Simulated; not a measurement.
# Na4HgP2, r2SCAN: a self-consistent calculation at fixed positions

Program: an electronic-structure code (development build), plane waves with its own PAW datasets. The cell matches entry 7222946 of the Crystallography Open Database, at 1.041 times its volume per atom.

## Input

Lengths are in Å, energies in eV and positions fractional. Keys for the starting density, mixing and convergence are left out.

```yaml
crystal:
  lattice:
    - [5.074944, 0.0, 0.0]
    - [-2.537472, 4.395035, 0.0]
    - [0.0, -2.93002, 8.595717]
  atoms:
    - { symbol: Na, position: [0.2075, 0.415, 0.6225] }
    - { symbol: Na, position: [0.7925, 0.585, 0.3775] }
    - { symbol: Hg, position: [0.0, 0.0, 0.0] }
    - { symbol: P, position: [0.0933, 0.1866, 0.2799] }
    - { symbol: P, position: [0.9067, 0.8134, 0.7201] }
    - { symbol: Na, position: [0.4019, 0.8038, 0.2057] }
    - { symbol: Na, position: [0.5981, 0.1962, 0.7943] }
kpoints:
  mp_grid: { grid: [4, 4, 2], shift: [0.0, 0.0, 0.0] }
magnetization:
  spin_polarized: false
scf:
  occupations: { method: fermi_dirac }
  lower_state_search: "off"
hamiltonian:
  pseudopotentials: { kind: paw }
  xc: r2scan
basis:
  ecutwfc: 500
```

## Result

- Free energy: -21303.8768 eV per cell, -3043.4110 eV per atom (its zero depends on the PAW datasets)
- Energy extrapolated to zero smearing: -21303.8764 eV per cell
- Valence electrons: 66
- k-points at the start of the run: 14
- Spin: not polarised

Electrons near each atom are the smooth valence density's integral over a sphere (radii in Å: Na 1.40, Hg 1.40, P 1.39). The spheres may overlap, only waves up to 11 Å⁻¹ are summed, and the values aren't ionic charges.

| Atom | Electrons |
|---|---|
| Na 1 | 8.24 |
| Na 2 | 8.24 |
| Hg 3 | 18.73 |
| P 4 | 4.44 |
| P 5 | 4.44 |
| Na 6 | 8.24 |
| Na 7 | 8.24 |

Long-wave Fourier components of the smooth valence density, as its integral over the cell times exp(-iG·r), in electrons:

| h k l | d, Å | Re | Im |
|---|---|---|---|
| 0 0 1 | 8.596 | 9.44 | 0.00 |
| 0 1 -1 | 4.333 | 12.9 | 0.00 |
| 1 0 0 | 4.333 | 12.9 | 0.00 |
| 1 -1 0 | 4.333 | 12.9 | 0.00 |
| 0 0 2 | 4.298 | -2.93 | 0.00 |
| 0 1 0 | 4.160 | 9.98 | 0.00 |
| 1 0 -1 | 4.160 | 9.98 | 0.00 |
| 1 -1 1 | 4.160 | 9.98 | 0.00 |
| 0 1 -2 | 3.631 | 6.44 | 0.00 |
| 1 0 1 | 3.631 | 6.44 | 0.00 |
| 1 -1 -1 | 3.631 | 6.44 | 0.00 |
| 0 1 1 | 3.345 | 36.5 | 0.00 |
| 1 0 -2 | 3.345 | 36.5 | 0.00 |
| 1 -1 2 | 3.345 | 36.5 | 0.00 |

This state isn't known to be the ground state.
